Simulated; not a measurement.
# Rb2F6Sn, a composed functional: a self-consistent calculation at fixed positions

Program: an electronic-structure code (development build), plane waves with its own PAW datasets. The cell is a known structure type with other elements put in, then strained and with its atoms displaced. It was generated, and needn't be a real material.

## Input

Lengths are in Å, energies in eV and positions fractional. Keys for the starting density, mixing and convergence are left out.

```yaml
crystal:
  lattice:
    - [5.807781, -0.034539, 0.012547]
    - [-2.933803, 5.004337, -0.035456]
    - [0.010326, -0.027734, 4.878209]
  atoms:
    - { symbol: Rb, position: [0.331382, 0.66887, 0.695107] }
    - { symbol: Rb, position: [0.663285, 0.332962, 0.311128] }
    - { symbol: F, position: [0.146612, 0.852691, 0.213053] }
    - { symbol: F, position: [0.144328, 0.298484, 0.204049] }
    - { symbol: F, position: [0.706698, 0.856743, 0.20933] }
    - { symbol: F, position: [0.846986, 0.145156, 0.79421] }
    - { symbol: F, position: [0.286878, 0.145274, 0.791187] }
    - { symbol: F, position: [0.849104, 0.711747, 0.79163] }
    - { symbol: Sn, position: [0.010223, 0.002242, 0.987326] }
kpoints:
  mp_grid: { grid: [2, 2, 2], shift: [0, 0, 0] }
magnetization:
  spin_polarized: false
scf:
  occupations: { method: fermi_dirac }
hamiltonian:
  pseudopotentials: { kind: paw }
  xc:
    exchange: pbe
    correlation: pbe
    exx: { coeff: 0.141, omega: 0.222 }
basis:
  ecutwfc: 420
```

## Result

The hybrid ran on the mesh above. Its free energy and density were then corrected to a 4×4×4 mesh, by adding the change that a PBE run showed between the two meshes.

- Free energy: -17417.4202 eV per cell, -1935.2689 eV per atom (its zero depends on the PAW datasets)
- Valence electrons: 74
- k-points at the start of the run: 8
- Spin: not polarised

Electrons near each atom are the smooth valence density's integral over a sphere (radii in Å: Rb 1.40, F 0.96, Sn 1.40). The spheres may overlap, only waves up to 11 Å⁻¹ are summed, and the values aren't ionic charges.

| Atom | Electrons |
|---|---|
| Rb 1 | 7.47 |
| Rb 2 | 7.46 |
| F 3 | 6.85 |
| F 4 | 6.86 |
| F 5 | 6.83 |
| F 6 | 6.86 |
| F 7 | 6.96 |
| F 8 | 6.92 |
| Sn 9 | 15.41 |

Long-wave Fourier components of the smooth valence density, as its integral over the cell times exp(-iG·r), in electrons:

| h k l | d, Å | Re | Im |
|---|---|---|---|
| 1 -1 0 | 5.045 | 16.5 | -0.04 |
| 1 0 0 | 4.993 | 16.5 | -0.51 |
| 0 1 0 | 4.987 | 16.9 | 0.02 |
| 0 0 1 | 4.878 | 16.2 | 0.83 |
| 1 -1 1 | 3.523 | 12.8 | 1.35 |
| 0 1 -1 | 3.507 | 14.4 | -1.34 |
| 1 0 -1 | 3.493 | 12.9 | -1.24 |
| 1 -1 -1 | 3.490 | 14.4 | -0.82 |
| 1 0 1 | 3.485 | 14.3 | 0.09 |
| 0 1 1 | 3.467 | 12.6 | 0.70 |
| 2 -1 0 | 2.904 | 6.39 | -0.59 |
| 1 -2 0 | 2.900 | 6.47 | -0.62 |
| 1 1 0 | 2.870 | 6.46 | -0.25 |
| 2 -2 0 | 2.522 | -9.71 | -1.49 |

This state isn't known to be the ground state.
